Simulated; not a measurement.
# SrZrO3, Hartree-Fock: a self-consistent calculation at fixed positions

Program: an electronic-structure code (development build), plane waves with its own PAW datasets. The cell is strained, with displaced atoms. It was generated, and needn't be a real material.

## Input

Lengths are in Å, energies in eV and positions fractional. Keys for the starting density, mixing and convergence are left out.

```yaml
crystal:
  lattice:
    - [4.392452, 0.077337, -0.027368]
    - [0.077337, 4.051888, -0.075145]
    - [-0.027368, -0.075145, 3.913047]
  atoms:
    - { symbol: Sr, position: [0.992251, 0.035065, 0.978879] }
    - { symbol: Zr, position: [0.494369, 0.487173, 0.496952] }
    - { symbol: O, position: [0.531918, 0.48497, 0.005625] }
    - { symbol: O, position: [0.976364, 0.523599, 0.497005] }
    - { symbol: O, position: [0.520444, 0.999721, 0.501218] }
kpoints:
  mp_grid: { grid: [3, 3, 3], shift: [0, 0, 0] }
magnetization:
  spin_polarized: false
scf:
  occupations: { method: cold, width: 0.0108 }
hamiltonian:
  pseudopotentials: { kind: paw }
  xc: hf
basis:
  ecutwfc: 420
```

## Result

The hybrid ran on the mesh above. Its free energy and density were then corrected to a 4×5×5 mesh, by adding the change that a PBE run showed between the two meshes.

- Free energy: -9328.0098 eV per cell, -1865.6020 eV per atom (its zero depends on the PAW datasets)
- Valence electrons: 40
- k-points at the start of the run: 14
- Spin: not polarised

Electrons near each atom are the smooth valence density's integral over a sphere (radii in Å: Sr 1.40, Zr 1.40, O 0.95). The spheres may overlap, only waves up to 11 Å⁻¹ are summed, and the values aren't ionic charges.

| Atom | Electrons |
|---|---|
| Sr 1 | 7.92 |
| Zr 2 | 10.50 |
| O 3 | 6.00 |
| O 4 | 5.83 |
| O 5 | 5.93 |

Long-wave Fourier components of the smooth valence density, as its integral over the cell times exp(-iG·r), in electrons:

| h k l | d, Å | Re | Im |
|---|---|---|---|
| 1 0 0 | 4.390 | -6.89 | 2.69 |
| 0 1 0 | 4.048 | -6.83 | -1.66 |
| 0 0 1 | 3.911 | -6.75 | 0.41 |
| 1 1 0 | 3.031 | 5.63 | -0.01 |
| 1 0 -1 | 2.938 | 5.51 | -0.67 |
| 1 -1 0 | 2.923 | 5.31 | -1.16 |
| 1 0 1 | 2.903 | 5.44 | 0.81 |
| 0 1 -1 | 2.867 | 4.93 | -2.56 |
| 0 1 1 | 2.761 | 4.87 | -0.64 |
| 1 1 -1 | 2.439 | 10.8 | -2.30 |
| 1 -1 1 | 2.363 | 9.86 | 0.80 |
| 1 1 1 | 2.355 | 10.5 | -1.69 |
| 1 -1 -1 | 2.321 | 9.99 | 0.29 |
| 2 0 0 | 2.195 | 16.7 | -0.68 |

This state isn't known to be the ground state.
